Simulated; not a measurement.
# RuNb, a composed functional: a self-consistent calculation at fixed positions

Program: an electronic-structure code (development build), plane waves with its own PAW datasets. The cell is a known structure type with other elements put in, at an estimated volume. It was generated, and needn't be a real material.

## Input

Lengths are in Å, energies in eV and positions fractional. Keys for the starting density, mixing and convergence are left out.

```yaml
crystal:
  lattice:
    - [3.117572, 0.0, 0.0]
    - [0.0, 3.117572, 0.0]
    - [0.0, 0.0, 3.117572]
  atoms:
    - { symbol: Ru, position: [0.0, 0.0, 0.0] }
    - { symbol: Nb, position: [0.5, 0.5, 0.5] }
kpoints:
  mp_grid: { grid: [4, 4, 4], shift: [0, 0, 0] }
magnetization:
  spin_polarized: false
scf:
  occupations: { method: fermi_dirac }
hamiltonian:
  pseudopotentials: { kind: paw }
  xc: { exchange: pbe, correlation: pbe, exx: { coeff: 0.223 } }
basis:
  ecutwfc: 420
```

## Result

The hybrid ran on the mesh above. Its free energy and density were then corrected to a 6×6×6 mesh, by adding the change that a PBE run showed between the two meshes.

- Free energy: -10433.8434 eV per cell, -5216.9217 eV per atom (its zero depends on the PAW datasets)
- Valence electrons: 29
- k-points at the start of the run: 10
- Spin: not polarised

Electrons near each atom are the smooth valence density's integral over a sphere (radii in Å: Ru 1.40, Nb 1.40). The spheres may overlap, only waves up to 11 Å⁻¹ are summed, and the values aren't ionic charges.

| Atom | Electrons |
|---|---|
| Ru 1 | 15.48 |
| Nb 2 | 11.53 |

Long-wave Fourier components of the smooth valence density, as its integral over the cell times exp(-iG·r), in electrons:

| h k l | d, Å | Re | Im |
|---|---|---|---|
| 0 0 1 | 3.118 | 2.98 | 0.00 |
| 0 1 0 | 3.118 | 2.98 | 0.00 |
| 1 0 0 | 3.118 | 2.98 | 0.00 |
| 0 1 1 | 2.204 | 11.0 | 0.00 |
| 0 1 -1 | 2.204 | 11.0 | 0.00 |
| 1 0 1 | 2.204 | 11.0 | 0.00 |
| 1 0 -1 | 2.204 | 11.0 | 0.00 |
| 1 1 0 | 2.204 | 11.0 | 0.00 |
| 1 -1 0 | 2.204 | 11.0 | 0.00 |
| 1 1 1 | 1.800 | 1.76 | 0.00 |
| 1 1 -1 | 1.800 | 1.76 | 0.00 |
| 1 -1 1 | 1.800 | 1.76 | 0.00 |
| 1 -1 -1 | 1.800 | 1.76 | 0.00 |
| 0 0 2 | 1.559 | 5.45 | 0.00 |

This state isn't known to be the ground state.
